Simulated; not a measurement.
# Cl8Ag2Au2, r2SCAN: a self-consistent calculation at fixed positions

Program: an electronic-structure code (development build), plane waves with its own PAW datasets. The cell is strained, with displaced atoms. It was generated, and needn't be a real material.

## Input

Lengths are in Å, energies in eV and positions fractional. Keys for the starting density, mixing and convergence are left out.

```yaml
crystal:
  lattice:
    - [0.030846, 3.995889, 0.000852]
    - [3.021378, -1.97368, 5.444098]
    - [9.926979, 2.073138, -5.380053]
  atoms:
    - { symbol: Cl, position: [0.25221, 0.102517, 0.164633] }
    - { symbol: Cl, position: [0.897883, 0.404871, 0.368736] }
    - { symbol: Cl, position: [0.758435, 0.887583, 0.857428] }
    - { symbol: Cl, position: [0.16488, 0.617648, 0.65856] }
    - { symbol: Cl, position: [0.267091, 0.323031, 0.929808] }
    - { symbol: Cl, position: [0.352261, 0.165123, 0.591673] }
    - { symbol: Cl, position: [0.671905, 0.659209, 0.109899] }
    - { symbol: Cl, position: [0.729943, 0.812274, 0.410897] }
    - { symbol: Ag, position: [0.744198, 0.297752, 0.756579] }
    - { symbol: Ag, position: [0.233125, 0.768917, 0.247637] }
    - { symbol: Au, position: [0.006812, 0.00938, 0.006489] }
    - { symbol: Au, position: [0.433885, 0.482161, 0.511446] }
kpoints:
  mp_grid: { grid: [5, 3, 2], shift: [0.0, 0.5, 0.5] }
magnetization:
  spin_polarized: false
scf:
  occupations: { method: fermi_dirac }
  lower_state_search: "off"
hamiltonian:
  pseudopotentials: { kind: paw }
  xc: r2scan
basis:
  ecutwfc: 500
```

## Result

- Free energy: -50207.3554 eV per cell, -4183.9463 eV per atom (its zero depends on the PAW datasets)
- Energy extrapolated to zero smearing: -50207.3434 eV per cell
- Valence electrons: 132
- k-points at the start of the run: 15
- Spin: not polarised

Electrons near each atom are the smooth valence density's integral over a sphere (radii in Å: Cl 1.28, Ag 1.40, Au 1.40). The spheres may overlap, only waves up to 11 Å⁻¹ are summed, and the values aren't ionic charges.

| Atom | Electrons |
|---|---|
| Cl 1 | 6.38 |
| Cl 2 | 6.23 |
| Cl 3 | 6.37 |
| Cl 4 | 6.43 |
| Cl 5 | 6.38 |
| Cl 6 | 6.31 |
| Cl 7 | 6.23 |
| Cl 8 | 6.25 |
| Ag 9 | 17.96 |
| Ag 10 | 18.08 |
| Au 11 | 18.28 |
| Au 12 | 18.17 |

Long-wave Fourier components of the smooth valence density, as its integral over the cell times exp(-iG·r), in electrons:

| h k l | d, Å | Re | Im |
|---|---|---|---|
| 0 0 1 | 11.276 | 0.37 | -0.60 |
| 0 1 0 | 6.234 | -3.52 | -1.18 |
| 0 0 2 | 5.638 | 1.73 | -3.01 |
| 0 1 1 | 5.482 | 64.9 | -8.08 |
| 0 1 -1 | 5.429 | 1.65 | 7.75 |
| 0 1 2 | 4.205 | 2.81 | -4.90 |
| 0 1 -2 | 4.158 | 1.02 | -5.48 |
| 1 0 1 | 3.770 | 1.31 | 0.29 |
| 0 0 3 | 3.759 | -2.70 | 1.41 |
| 1 0 0 | 3.750 | 2.42 | -6.64 |
| 1 -1 1 | 3.749 | 7.86 | -3.21 |
| 1 -1 0 | 3.738 | 9.96 | -3.68 |
| 1 0 2 | 3.423 | -18.3 | 0.66 |
| 1 -1 2 | 3.401 | 46.2 | 9.45 |

This state isn't known to be the ground state.
